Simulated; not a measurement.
# ErB2Ru3K2GeF6, PBE: a self-consistent calculation at fixed positions

Program: an electronic-structure code (development build), plane waves with its own PAW datasets. The cell is a stack of two films. It was generated, and needn't be a real material.

## Input

Lengths are in Å, energies in eV and positions fractional. Keys for the starting density, mixing and convergence are left out.

```yaml
crystal:
  lattice:
    - [5.372016, -0.087596, -0.159086]
    - [2.610144, 4.855331, -0.152482]
    - [-0.237702, -0.125843, 7.836423]
  atoms:
    - { symbol: Er, position: [0.891027, 0.534873, 0.11339] }
    - { symbol: B, position: [0.164313, 0.873197, 0.113751] }
    - { symbol: B, position: [0.518138, 0.21071, 0.075488] }
    - { symbol: Ru, position: [0.346175, 0.047404, 0.274795] }
    - { symbol: Ru, position: [0.345191, 0.57078, 0.244667] }
    - { symbol: Ru, position: [0.837101, 0.042573, 0.250415] }
    - { symbol: K, position: [0.944349, 0.632186, 0.548971] }
    - { symbol: K, position: [0.274644, 0.964869, 0.858979] }
    - { symbol: Ge, position: [0.590347, 0.295458, 0.715532] }
    - { symbol: F, position: [0.788001, 0.993711, 0.819809] }
    - { symbol: F, position: [0.768334, 0.450406, 0.829035] }
    - { symbol: F, position: [0.291604, 0.444798, 0.807295] }
    - { symbol: F, position: [0.467657, 0.57954, 0.585129] }
    - { symbol: F, position: [0.891155, 0.14118, 0.574961] }
    - { symbol: F, position: [0.46819, 0.149076, 0.581677] }
kpoints:
  mp_grid: { grid: [4, 4, 3], shift: [0.0, 0.5, 0.5] }
magnetization:
  spin_polarized: false
scf:
  occupations: { method: fermi_dirac }
  lower_state_search: "off"
hamiltonian:
  pseudopotentials: { kind: paw }
  xc: pbe
basis:
  ecutwfc: 420
```

## Result

- Free energy: -42252.2958 eV per cell, -2816.8197 eV per atom (its zero depends on the PAW datasets)
- Energy extrapolated to zero smearing: -42251.9357 eV per cell
- Valence electrons: 150
- k-points at the start of the run: 24
- Spin: not polarised

Electrons near each atom are the smooth valence density's integral over a sphere (radii in Å: Er 1.40, B 1.15, Ru 1.40, K 1.40, Ge 1.40, F 0.96). The spheres may overlap, only waves up to 11 Å⁻¹ are summed, and the values aren't ionic charges.

| Atom | Electrons |
|---|---|
| Er 1 | 20.09 |
| B 2 | 3.62 |
| B 3 | 2.77 |
| Ru 4 | 15.26 |
| Ru 5 | 15.54 |
| Ru 6 | 15.51 |
| K 7 | 7.91 |
| K 8 | 8.01 |
| Ge 9 | 17.56 |
| F 10 | 6.82 |
| F 11 | 6.83 |
| F 12 | 6.90 |
| F 13 | 6.80 |
| F 14 | 6.76 |
| F 15 | 6.95 |

Long-wave Fourier components of the smooth valence density, as its integral over the cell times exp(-iG·r), in electrons:

| h k l | d, Å | Re | Im |
|---|---|---|---|
| 0 0 1 | 7.823 | 3.37 | -11.1 |
| 0 1 0 | 4.895 | -7.07 | -13.6 |
| 1 0 0 | 4.771 | -6.05 | 9.06 |
| 1 1 0 | 4.639 | 8.73 | 12.1 |
| 0 1 -1 | 4.212 | -24.2 | 12.2 |
| 1 0 -1 | 4.144 | 22.8 | 15.5 |
| 1 1 -1 | 4.114 | -3.30 | -21.4 |
| 0 1 1 | 4.091 | 6.46 | 0.13 |
| 1 0 1 | 4.006 | 1.36 | -9.59 |
| 0 0 2 | 3.912 | -39.1 | -21.6 |
| 1 1 1 | 3.876 | -17.0 | 0.67 |
| 0 1 -2 | 3.105 | -7.24 | -8.84 |
| 1 1 -2 | 3.095 | -21.0 | -17.7 |
| 1 0 -2 | 3.083 | 1.29 | 11.0 |

This state isn't known to be the ground state.
